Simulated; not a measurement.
# As8Li4Ca4, r2SCAN: a self-consistent calculation at fixed positions

Program: an electronic-structure code (development build), plane waves with its own PAW datasets. The cell is a known structure type with other elements put in, then strained and with its atoms displaced. It was generated, and needn't be a real material.

## Input

Lengths are in Å, energies in eV and positions fractional. Keys for the starting density, mixing and convergence are left out.

```yaml
crystal:
  lattice:
    - [8.383371, -0.053085, 0.092968]
    - [-0.025279, 3.986387, 0.042261]
    - [0.12454, 0.118888, 11.544972]
  atoms:
    - { symbol: As, position: [0.223394, 0.251939, 0.420167] }
    - { symbol: As, position: [0.282917, 0.76495, 0.933295] }
    - { symbol: As, position: [0.695686, 0.23168, 0.06802] }
    - { symbol: As, position: [0.782913, 0.780014, 0.557638] }
    - { symbol: Li, position: [0.021819, 0.216267, 0.581853] }
    - { symbol: Li, position: [0.502275, 0.766572, 0.088787] }
    - { symbol: Li, position: [0.49898, 0.22672, 0.884683] }
    - { symbol: Li, position: [0.995727, 0.760684, 0.39674] }
    - { symbol: As, position: [0.6499, 0.222205, 0.661566] }
    - { symbol: As, position: [0.842841, 0.698114, 0.159777] }
    - { symbol: As, position: [0.151852, 0.188392, 0.812758] }
    - { symbol: As, position: [0.371059, 0.765138, 0.341379] }
    - { symbol: Ca, position: [0.103018, 0.311721, 0.14261] }
    - { symbol: Ca, position: [0.393243, 0.761705, 0.620577] }
    - { symbol: Ca, position: [0.640848, 0.235462, 0.390541] }
    - { symbol: Ca, position: [0.835238, 0.7684, 0.864008] }
kpoints:
  mp_grid: { grid: [2, 5, 2], shift: [0.5, 0.0, 0.0] }
magnetization:
  spin_polarized: false
scf:
  occupations: { method: fermi_dirac, width: 0.0962 }
  lower_state_search: "off"
hamiltonian:
  pseudopotentials: { kind: paw }
  xc: r2scan
basis:
  ecutwfc: 500
```

## Result

- Free energy: -47033.6396 eV per cell, -2939.6025 eV per atom (its zero depends on the PAW datasets)
- Energy extrapolated to zero smearing: -47033.5426 eV per cell
- Valence electrons: 172
- k-points at the start of the run: 10
- Spin: not polarised

Electrons near each atom are the smooth valence density's integral over a sphere (radii in Å: As 1.40, Li 1.40, Ca 1.40). The spheres may overlap, only waves up to 11 Å⁻¹ are summed, and the values aren't ionic charges.

| Atom | Electrons |
|---|---|
| As 1 | 14.12 |
| As 2 | 14.00 |
| As 3 | 14.07 |
| As 4 | 14.15 |
| Li 5 | 2.63 |
| Li 6 | 2.69 |
| Li 7 | 2.62 |
| Li 8 | 2.60 |
| As 9 | 14.13 |
| As 10 | 14.08 |
| As 11 | 13.95 |
| As 12 | 14.08 |
| Ca 13 | 8.37 |
| Ca 14 | 8.36 |
| Ca 15 | 8.39 |
| Ca 16 | 8.29 |

Long-wave Fourier components of the smooth valence density, as its integral over the cell times exp(-iG·r), in electrons:

| h k l | d, Å | Re | Im |
|---|---|---|---|
| 0 0 1 | 11.541 | -4.24 | -0.30 |
| 1 0 0 | 8.381 | -5.51 | 4.28 |
| 1 0 1 | 6.854 | 13.3 | -0.44 |
| 1 0 -1 | 6.712 | 12.4 | 1.90 |
| 0 0 2 | 5.771 | 10.9 | 0.31 |
| 1 0 2 | 4.803 | 44.5 | 3.15 |
| 1 0 -2 | 4.705 | -54.8 | 6.83 |
| 2 0 0 | 4.191 | -48.2 | -2.70 |
| 0 1 0 | 3.986 | 9.00 | 0.68 |
| 2 0 1 | 3.967 | 11.0 | -5.20 |
| 2 0 -1 | 3.911 | -13.3 | 1.43 |
| 0 0 3 | 3.847 | -3.32 | -8.23 |
| 0 1 1 | 3.792 | 2.17 | 13.7 |
| 0 1 -1 | 3.743 | -9.51 | -9.09 |

This state isn't known to be the ground state.
